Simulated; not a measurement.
# Fe2O4Ag2, a composed functional: a self-consistent calculation at fixed positions

Program: an electronic-structure code (development build), plane waves with its own PAW datasets. The cell is strained, with displaced atoms. It was generated, and needn't be a real material.

## Input

Lengths are in Å, energies in eV and positions fractional. Keys for the starting density, mixing and convergence are left out.

```yaml
crystal:
  lattice:
    - [1.549994, 2.652482, 0.022157]
    - [-1.524632, 2.63784, 0.022734]
    - [-0.002354, 0.10571, 12.462653]
  atoms:
    - { symbol: Fe, position: [0.970882, 0.968279, 0.996976] }
    - { symbol: Fe, position: [0.032345, 0.982426, 0.501199] }
    - { symbol: O, position: [0.327426, 0.388428, 0.078775] }
    - { symbol: O, position: [0.647764, 0.660136, 0.583519] }
    - { symbol: O, position: [0.326823, 0.340147, 0.417524] }
    - { symbol: O, position: [0.657994, 0.641477, 0.923733] }
    - { symbol: Ag, position: [0.341998, 0.309931, 0.257842] }
    - { symbol: Ag, position: [0.663141, 0.677752, 0.744972] }
kpoints:
  mp_grid: { grid: [7, 7, 2], shift: [0.5, 0.0, 0.5] }
magnetization:
  spin_polarized: false
scf:
  occupations: { method: fermi_dirac }
  lower_state_search: "off"
hamiltonian:
  pseudopotentials: { kind: paw }
  xc: { exchange: rpw86, correlation: none }
basis:
  ecutwfc: 420
```

## Result

- Free energy: -26341.8730 eV per cell, -3292.7341 eV per atom (its zero depends on the PAW datasets)
- Energy extrapolated to zero smearing: -26341.6916 eV per cell
- Valence electrons: 94
- k-points at the start of the run: 49
- Spin: not polarised

Electrons near each atom are the smooth valence density's integral over a sphere (radii in Å: Fe 1.40, O 0.95, Ag 1.40). The spheres may overlap, only waves up to 11 Å⁻¹ are summed, and the values aren't ionic charges.

| Atom | Electrons |
|---|---|
| Fe 1 | 16.24 |
| Fe 2 | 15.94 |
| O 3 | 5.63 |
| O 4 | 5.67 |
| O 5 | 5.67 |
| O 6 | 5.65 |
| Ag 7 | 18.10 |
| Ag 8 | 18.09 |

Long-wave Fourier components of the smooth valence density, as its integral over the cell times exp(-iG·r), in electrons:

| h k l | d, Å | Re | Im |
|---|---|---|---|
| 0 0 1 | 12.461 | -1.30 | 0.37 |
| 0 0 2 | 6.231 | 7.02 | 0.79 |
| 0 0 3 | 4.154 | 4.66 | 0.90 |
| 0 0 4 | 3.115 | 40.8 | -0.22 |
| 1 0 0 | 2.669 | 0.06 | -0.54 |
| 0 1 0 | 2.647 | 1.57 | 3.44 |
| 1 1 0 | 2.645 | 1.95 | 2.48 |
| 1 0 1 | 2.614 | -25.0 | 4.51 |
| 1 0 -1 | 2.606 | 26.2 | 4.17 |
| 1 1 1 | 2.596 | 26.6 | 5.75 |
| 0 1 1 | 2.594 | -27.5 | 1.38 |
| 0 1 -1 | 2.585 | 25.4 | 1.83 |
| 1 1 -1 | 2.578 | -24.6 | 4.16 |
| 0 0 5 | 2.492 | -3.66 | 1.66 |

This state isn't known to be the ground state.
